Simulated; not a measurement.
# P4Cu2Y, PBE: a self-consistent calculation at fixed positions

Program: an electronic-structure code (development build), plane waves with its own PAW datasets. The cell is a crystal's, with a point defect. It was generated, and needn't be a real material.

## Input

Lengths are in Å, energies in eV and positions fractional. Keys for the starting density, mixing and convergence are left out.

```yaml
crystal:
  lattice:
    - [2.592258, 2.630281, 0.010674]
    - [2.579588, -2.617747, -0.019555]
    - [0.016273, -0.054802, -9.381037]
  atoms:
    - { symbol: P, position: [0.249788, 0.233454, 0.995137] }
    - { symbol: P, position: [0.744494, 0.746143, 0.997673] }
    - { symbol: Cu, position: [0.253685, 0.253604, 0.497212] }
    - { symbol: Cu, position: [0.752751, 0.7614, 0.500255] }
    - { symbol: "Y", position: [0.247099, 0.72592, 0.765371] }
    - { symbol: P, position: [0.27072, 0.743584, 0.344873] }
    - { symbol: P, position: [0.749092, 0.257435, 0.655482] }
kpoints:
  mp_grid: { grid: [5, 5, 2], shift: [0.5, 0.0, 0.0] }
magnetization:
  spin_polarized: false
scf:
  occupations: { method: fermi_dirac }
  lower_state_search: "off"
hamiltonian:
  pseudopotentials: { kind: paw }
  xc: pbe
basis:
  ecutwfc: 420
```

## Result

- Free energy: -20123.3349 eV per cell, -2874.7621 eV per atom (its zero depends on the PAW datasets)
- Energy extrapolated to zero smearing: -20123.2694 eV per cell
- Valence electrons: 69
- k-points at the start of the run: 26
- Spin: not polarised

Electrons near each atom are the smooth valence density's integral over a sphere (radii in Å: P 1.39, Cu 1.40, Y 1.40). The spheres may overlap, only waves up to 11 Å⁻¹ are summed, and the values aren't ionic charges.

| Atom | Electrons |
|---|---|
| P 1 | 4.35 |
| P 2 | 4.33 |
| Cu 3 | 19.02 |
| Cu 4 | 19.02 |
| Y 5 | 9.12 |
| P 6 | 4.38 |
| P 7 | 4.86 |

Long-wave Fourier components of the smooth valence density, as its integral over the cell times exp(-iG·r), in electrons:

| h k l | d, Å | Re | Im |
|---|---|---|---|
| 0 0 1 | 9.380 | -31.8 | 9.85 |
| 0 0 2 | 4.690 | 29.9 | 2.30 |
| 1 0 0 | 3.693 | -0.40 | -6.39 |
| 0 1 0 | 3.675 | -0.25 | 6.25 |
| 1 0 -1 | 3.443 | -1.86 | -0.97 |
| 0 1 1 | 3.434 | -3.05 | -0.28 |
| 1 0 1 | 3.429 | 2.26 | -0.28 |
| 0 1 -1 | 3.409 | 1.96 | 1.57 |
| 0 0 3 | 3.127 | -23.8 | -5.72 |
| 1 0 -2 | 2.909 | -4.77 | 5.08 |
| 0 1 2 | 2.908 | -1.73 | -4.96 |
| 1 0 2 | 2.893 | 4.39 | 4.66 |
| 0 1 -2 | 2.878 | 4.91 | -4.64 |
| 1 -1 0 | 2.624 | 22.8 | 1.36 |

This state isn't known to be the ground state.
